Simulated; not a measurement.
# F3Ni, a composed functional: a self-consistent calculation at fixed positions

Program: an electronic-structure code (development build), plane waves with its own PAW datasets. The cell is a known structure type with other elements put in, at an estimated volume. It was generated, and needn't be a real material.

## Input

Lengths are in Å, energies in eV and positions fractional. Keys for the starting density, mixing and convergence are left out.

```yaml
crystal:
  lattice:
    - [3.755129, 0.0, 0.0]
    - [0.0, 3.755129, 0.0]
    - [0.0, 0.0, 3.755129]
  atoms:
    - { symbol: F, position: [0.5, 0.0, 0.0] }
    - { symbol: F, position: [0.0, 0.5, 0.0] }
    - { symbol: F, position: [0.0, 0.0, 0.5] }
    - { symbol: Ni, position: [0.0, 0.0, 0.0], spin: 2.0 }
kpoints:
  mp_grid: { grid: [5, 5, 5], shift: [0, 0, 0] }
magnetization:
  spin_polarized: true
scf:
  occupations: { method: fermi_dirac }
hamiltonian:
  pseudopotentials: { kind: paw }
  xc:
    exchange: pbe
    correlation: pbe
    exx: [{ coeff: 0.295, omega: 0.416 }, { coeff: 0.099 }]
basis:
  ecutwfc: 420
```

## Result

- Free energy: -8260.7849 eV per cell, -2065.1962 eV per atom (its zero depends on the PAW datasets)
- Energy extrapolated to zero smearing: -8260.7849 eV per cell
- Valence electrons: 39
- k-points at the start of the run: 10
- Spin: collinear
- Total spin moment of the cell: about 3.0 μB

Electrons near each atom are the smooth valence density's integral over a sphere (radii in Å: F 0.96, Ni 1.38). The spheres may overlap, only waves up to 11 Å⁻¹ are summed, and the values aren't ionic charges. The spin moments are the program's own, from other spheres that don't overlap.

| Atom | Electrons | Spin moment, μB |
|---|---|---|
| F 1 | 6.78 | 0.18 |
| F 2 | 6.78 | 0.18 |
| F 3 | 6.78 | 0.18 |
| Ni 4 | 18.23 | 2.39 |

Long-wave Fourier components of the smooth valence density, as the integral over the cell of the density times exp(-iG·r), in electrons:

| h k l | d, Å | Re | Im |
|---|---|---|---|
| 0 0 1 | 3.755 | 20.3 | 0.00 |
| 0 1 0 | 3.755 | 20.3 | 0.00 |
| 1 0 0 | 3.755 | 20.3 | 0.00 |
| 0 1 1 | 2.655 | 7.25 | 0.00 |
| 0 1 -1 | 2.655 | 7.19 | 0.00 |
| 1 0 1 | 2.655 | 7.19 | 0.00 |
| 1 0 -1 | 2.655 | 7.25 | 0.00 |
| 1 1 0 | 2.655 | 7.19 | 0.00 |
| 1 -1 0 | 2.655 | 7.25 | 0.00 |
| 1 1 1 | 2.168 | -2.09 | 0.00 |
| 1 1 -1 | 2.168 | -2.09 | 0.00 |
| 1 -1 1 | 2.168 | -2.09 | 0.00 |
| 1 -1 -1 | 2.168 | -2.05 | 0.00 |
| 0 0 2 | 1.878 | 21.0 | 0.00 |

This state isn't known to be the ground state.
